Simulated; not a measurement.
# Sb4Nd3Pt7, r2SCAN: a self-consistent calculation at fixed positions

Program: an electronic-structure code (development build), plane waves with its own PAW datasets. The cell is a slab in vacuum. It was generated, and needn't be a real material.

## Input

Lengths are in Å, energies in eV and positions fractional. Keys for the starting density, mixing and convergence are left out.

```yaml
crystal:
  lattice:
    - [8.68777, 0.0, 0.0]
    - [-2.338523, 8.23294, 0.0]
    - [0.0, 0.0, 13.785717]
  atoms:
    - { symbol: Sb, position: [0.091031, 0.46961, 0.146429] }
    - { symbol: Sb, position: [0.83515, 0.665217, 0.221272] }
    - { symbol: Nd, position: [0.640301, 0.362675, 0.08654] }
    - { symbol: Nd, position: [0.248206, 0.779874, 0.269749] }
    - { symbol: Nd, position: [0.918928, 0.026244, 0.204186] }
    - { symbol: Pt, position: [0.017526, 0.745619, 0.076219] }
    - { symbol: Pt, position: [0.839175, 0.354516, 0.263546] }
    - { symbol: Pt, position: [0.607164, 0.909942, 0.136498] }
    - { symbol: Pt, position: [0.353123, 0.255768, 0.206171] }
    - { symbol: Pt, position: [0.700836, 0.660904, 0.021382] }
    - { symbol: Pt, position: [0.298524, 0.330846, 0.025969] }
    - { symbol: Pt, position: [0.423781, 0.545905, 0.177184] }
    - { symbol: Sb, position: [0.303914, 0.004599, 0.104171] }
    - { symbol: Sb, position: [0.573877, 0.156613, 0.284768] }
kpoints:
  mp_grid: { grid: [2, 3, 1], shift: [0.0, 0.5, 0.0] }
magnetization:
  spin_polarized: false
scf:
  occupations: { method: cold, width: 0.0648 }
hamiltonian:
  pseudopotentials: { kind: paw }
  xc: r2scan
basis:
  ecutwfc: 500
```

## Result

- Free energy: -135778.7083 eV per cell, -9698.4792 eV per atom (its zero depends on the PAW datasets)
- Energy extrapolated to zero smearing: -135778.6945 eV per cell
- Valence electrons: 228
- k-points at the start of the run: 4
- Spin: not polarised

Electrons near each atom are the smooth valence density's integral over a sphere (radii in Å: Sb 1.40, Nd 1.40, Pt 1.40). The spheres may overlap, only waves up to 11 Å⁻¹ are summed, and the values aren't ionic charges.

| Atom | Electrons |
|---|---|
| Sb 1 | 13.10 |
| Sb 2 | 13.18 |
| Nd 3 | 11.61 |
| Nd 4 | 11.52 |
| Nd 5 | 11.50 |
| Pt 6 | 16.97 |
| Pt 7 | 17.10 |
| Pt 8 | 16.81 |
| Pt 9 | 17.27 |
| Pt 10 | 16.87 |
| Pt 11 | 16.84 |
| Pt 12 | 16.98 |
| Sb 13 | 13.17 |
| Sb 14 | 13.22 |

Long-wave Fourier components of the smooth valence density, as its integral over the cell times exp(-iG·r), in electrons:

| h k l | d, Å | Re | Im |
|---|---|---|---|
| 0 0 1 | 13.786 | 106 | -159 |
| 1 0 0 | 8.357 | -18.2 | 2.59 |
| 0 1 0 | 8.233 | -23.1 | -1.91 |
| 1 0 1 | 7.146 | -6.59 | 4.35 |
| 1 0 -1 | 7.146 | -13.3 | -16.2 |
| 0 1 1 | 7.068 | -25.3 | 21.3 |
| 0 1 -1 | 7.068 | -10.0 | 2.63 |
| 0 0 2 | 6.893 | -42.3 | -96.4 |
| 1 -1 0 | 6.880 | 10.0 | -29.3 |
| 1 -1 1 | 6.156 | 16.8 | -3.00 |
| 1 -1 -1 | 6.156 | 47.5 | -26.1 |
| 1 0 2 | 5.317 | -11.6 | 0.15 |
| 1 0 -2 | 5.317 | 9.76 | -13.7 |
| 0 1 2 | 5.285 | 6.37 | 25.2 |

This state isn't known to be the ground state.
